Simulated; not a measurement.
# O8Bi2Ti6, PBE: a self-consistent calculation at fixed positions

Program: an electronic-structure code (development build), plane waves with its own PAW datasets. The cell is a known structure type with other elements put in, then strained and with its atoms displaced. It was generated, and needn't be a real material.

## Input

Lengths are in Å, energies in eV and positions fractional. Keys for the starting density, mixing and convergence are left out.

```yaml
crystal:
  lattice:
    - [5.740714, -0.037322, 0.028133]
    - [-0.042567, 6.437777, 0.042912]
    - [-1.848867, 0.046308, 5.078978]
  atoms:
    - { symbol: O, position: [0.204398, 0.094723, 0.993089] }
    - { symbol: O, position: [0.80259, 0.106087, 0.507372] }
    - { symbol: O, position: [0.786736, 0.896908, 0.97718] }
    - { symbol: O, position: [0.193437, 0.883681, 0.508816] }
    - { symbol: Bi, position: [0.996218, 0.142607, 0.250161] }
    - { symbol: Bi, position: [0.004799, 0.865332, 0.770661] }
    - { symbol: O, position: [0.239356, 0.352449, 0.484673] }
    - { symbol: O, position: [0.776226, 0.341474, 0.022634] }
    - { symbol: O, position: [0.755592, 0.67032, 0.5335] }
    - { symbol: O, position: [0.229856, 0.666531, 0.976142] }
    - { symbol: Ti, position: [0.997447, 0.62071, 0.257939] }
    - { symbol: Ti, position: [0.000644, 0.376074, 0.752716] }
    - { symbol: Ti, position: [0.517319, 0.890511, 0.260155] }
    - { symbol: Ti, position: [0.48753, 0.117688, 0.748468] }
    - { symbol: Ti, position: [0.492648, 0.396664, 0.250463] }
    - { symbol: Ti, position: [0.496263, 0.60617, 0.743965] }
kpoints:
  mp_grid: { grid: [4, 3, 4], shift: [0.0, 0.5, 0.5] }
magnetization:
  spin_polarized: false
scf:
  occupations: { method: cold, width: 0.027 }
  lower_state_search: "off"
hamiltonian:
  pseudopotentials: { kind: paw }
  xc: pbe
basis:
  ecutwfc: 420
```

## Result

- Free energy: -44322.8679 eV per cell, -2770.1792 eV per atom (its zero depends on the PAW datasets)
- Energy extrapolated to zero smearing: -44322.8677 eV per cell
- Valence electrons: 150
- k-points at the start of the run: 24
- Spin: not polarised

Electrons near each atom are the smooth valence density's integral over a sphere (radii in Å: O 0.95, Bi 1.40, Ti 1.40). The spheres may overlap, only waves up to 11 Å⁻¹ are summed, and the values aren't ionic charges.

| Atom | Electrons |
|---|---|
| O 1 | 5.80 |
| O 2 | 5.78 |
| O 3 | 5.80 |
| O 4 | 5.75 |
| Bi 5 | 13.61 |
| Bi 6 | 14.01 |
| O 7 | 5.74 |
| O 8 | 5.78 |
| O 9 | 5.74 |
| O 10 | 5.79 |
| Ti 11 | 10.92 |
| Ti 12 | 10.94 |
| Ti 13 | 10.92 |
| Ti 14 | 10.90 |
| Ti 15 | 10.78 |
| Ti 16 | 10.84 |

Long-wave Fourier components of the smooth valence density, as its integral over the cell times exp(-iG·r), in electrons:

| h k l | d, Å | Re | Im |
|---|---|---|---|
| 0 1 0 | 6.437 | 6.17 | 0.26 |
| 1 0 0 | 5.404 | 12.3 | -0.25 |
| 0 0 1 | 5.088 | 0.00 | 2.09 |
| 1 0 -1 | 4.548 | 0.50 | -0.33 |
| 1 -1 0 | 4.155 | 5.19 | 1.58 |
| 1 1 0 | 4.123 | 4.27 | 0.70 |
| 0 1 1 | 4.018 | -3.82 | 1.01 |
| 0 1 -1 | 3.966 | 6.63 | -1.38 |
| 1 -1 -1 | 3.748 | -9.69 | -2.92 |
| 1 1 -1 | 3.683 | 7.70 | -1.32 |
| 0 2 0 | 3.219 | 0.51 | 0.99 |
| 1 0 1 | 3.204 | 3.17 | 0.17 |
| 1 1 1 | 2.873 | 2.85 | 0.18 |
| 1 -1 1 | 2.864 | -0.59 | -0.71 |

This state isn't known to be the ground state.
